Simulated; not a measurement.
# I2NC5H3, PBE: a self-consistent calculation at fixed positions

Program: an electronic-structure code (development build), plane waves with its own PAW datasets. The cell comes from a database entry, at a slightly scaled volume.

## Input

Lengths are in Å, energies in eV and positions fractional. Keys for the starting density, mixing and convergence are left out.

```yaml
crystal:
  lattice:
    - [-3.416414, 0.0, 3.111121]
    - [3.416414, 0.0, 3.111121]
    - [0.0, 8.541662, 3.111121]
  atoms:
    - { symbol: I, position: [0.02609, 0.02609, 0.65822] }
    - { symbol: I, position: [0.68431, 0.68431, 0.34178] }
    - { symbol: "N", position: [0.7865, 0.7865, 0.0] }
    - { symbol: C, position: [0.7396, 0.7396, 0.8684] }
    - { symbol: C, position: [0.608, 0.608, 0.1316] }
    - { symbol: C, position: [0.5213, 0.5213, 0.858] }
    - { symbol: C, position: [0.3793, 0.3793, 0.142] }
    - { symbol: H, position: [0.493913, 0.493913, 0.747531] }
    - { symbol: H, position: [0.241444, 0.241444, 0.252469] }
    - { symbol: C, position: [0.342, 0.342, 0.0] }
    - { symbol: H, position: [0.169305, 0.169305, 0.0] }
kpoints:
  mp_grid: { grid: [4, 4, 2], shift: [0.5, 0.5, 0.5] }
magnetization:
  spin_polarized: false
scf:
  occupations: { method: fermi_dirac }
  lower_state_search: "off"
hamiltonian:
  pseudopotentials: { kind: paw }
  xc: pbe
basis:
  ecutwfc: 420
```

## Result

- Free energy: -16710.4866 eV per cell, -1519.1351 eV per atom (its zero depends on the PAW datasets)
- Energy extrapolated to zero smearing: -16710.4866 eV per cell
- Valence electrons: 62
- k-points at the start of the run: 10
- Spin: not polarised

Electrons near each atom are the smooth valence density's integral over a sphere (radii in Å: I 1.40, N 1.02, C 1.06, H 0.66). The spheres may overlap, only waves up to 11 Å⁻¹ are summed, and the values aren't ionic charges.

| Atom | Electrons |
|---|---|
| I 1 | 15.14 |
| I 2 | 15.14 |
| N 3 | 5.53 |
| C 4 | 4.66 |
| C 5 | 4.66 |
| C 6 | 4.73 |
| C 7 | 4.73 |
| H 8 | 0.88 |
| H 9 | 0.88 |
| C 10 | 4.72 |
| H 11 | 0.88 |

Long-wave Fourier components of the smooth valence density, as its integral over the cell times exp(-iG·r), in electrons:

| h k l | d, Å | Re | Im |
|---|---|---|---|
| 0 0 1 | 8.542 | 1.89 | 0.00 |
| 0 1 0 | 4.442 | -1.27 | 12.9 |
| 0 1 1 | 4.442 | -1.27 | 12.9 |
| 1 0 0 | 4.442 | -1.27 | 12.9 |
| 1 0 1 | 4.442 | -1.27 | 12.9 |
| 0 0 2 | 4.271 | -5.85 | 0.00 |
| 0 1 2 | 3.579 | -15.7 | -15.6 |
| 0 1 -1 | 3.579 | -15.7 | -15.6 |
| 1 0 -1 | 3.579 | -15.7 | -15.6 |
| 1 0 2 | 3.579 | -15.7 | -15.6 |
| 1 -1 0 | 3.416 | 40.8 | 0.00 |
| 1 -1 1 | 3.172 | 1.52 | 0.00 |
| 1 -1 -1 | 3.172 | 1.52 | 0.00 |
| 1 1 1 | 3.111 | -8.28 | 23.7 |

This state isn't known to be the ground state.
